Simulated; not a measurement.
# Ta2O2Pd, a composed functional: a self-consistent calculation at fixed positions

Program: an electronic-structure code (development build), plane waves with its own PAW datasets. The cell is a known structure type with other elements put in, at an estimated volume. It was generated, and needn't be a real material.

## Input

Lengths are in Å, energies in eV and positions fractional. Keys for the starting density, mixing and convergence are left out.

```yaml
crystal:
  lattice:
    - [2.856807, 0.0, 0.0]
    - [-1.42840399, 2.47407014, 0.0]
    - [-1.42840399, 0.82469038, 7.87062166]
  atoms:
    - { symbol: Ta, position: [0.2137, 0.7863, 0.6411] }
    - { symbol: Ta, position: [0.7863, 0.2137, 0.3589] }
    - { symbol: O, position: [0.3762, 0.6238, 0.1286] }
    - { symbol: O, position: [0.6238, 0.3762, 0.8714] }
    - { symbol: Pd, position: [0.0, 0.0, 0.0] }
kpoints:
  mp_grid: { grid: [7, 7, 3], shift: [0.5, 0.5, 0.0] }
magnetization:
  spin_polarized: false
scf:
  occupations: { method: fermi_dirac, width: 0.0405 }
  lower_state_search: "off"
hamiltonian:
  pseudopotentials: { kind: paw }
  xc: { exchange: rpbe, correlation: pbe }
basis:
  ecutwfc: 420
```

## Result

- Free energy: -28000.8089 eV per cell, -5600.1618 eV per atom (its zero depends on the PAW datasets)
- Energy extrapolated to zero smearing: -28000.7912 eV per cell
- Valence electrons: 56
- k-points at the start of the run: 44
- Spin: not polarised

Electrons near each atom are the smooth valence density's integral over a sphere (radii in Å: Ta 1.40, O 0.95, Pd 1.40). The spheres may overlap, only waves up to 11 Å⁻¹ are summed, and the values aren't ionic charges.

| Atom | Electrons |
|---|---|
| Ta 1 | 11.56 |
| Ta 2 | 11.56 |
| O 3 | 5.87 |
| O 4 | 5.87 |
| Pd 5 | 18.80 |

Long-wave Fourier components of the smooth valence density, as its integral over the cell times exp(-iG·r), in electrons:

| h k l | d, Å | Re | Im |
|---|---|---|---|
| 0 0 1 | 7.871 | 9.85 | 0.00 |
| 0 0 2 | 3.935 | 10.1 | 0.00 |
| 0 0 3 | 2.623 | 14.1 | 0.00 |
| 0 1 0 | 2.461 | 6.65 | 0.00 |
| 1 0 0 | 2.461 | 6.65 | 0.00 |
| 1 -1 -1 | 2.461 | 6.65 | 0.00 |
| 0 1 1 | 2.421 | 0.89 | 0.00 |
| 1 0 -1 | 2.421 | 0.89 | 0.00 |
| 1 -1 0 | 2.421 | 0.88 | 0.00 |
| 0 1 -1 | 2.282 | 7.20 | 0.00 |
| 1 0 1 | 2.282 | 7.20 | 0.00 |
| 1 -1 -2 | 2.282 | 7.21 | 0.00 |
| 0 1 2 | 2.192 | 20.9 | 0.00 |
| 1 0 -2 | 2.192 | 20.9 | 0.00 |

This state isn't known to be the ground state.
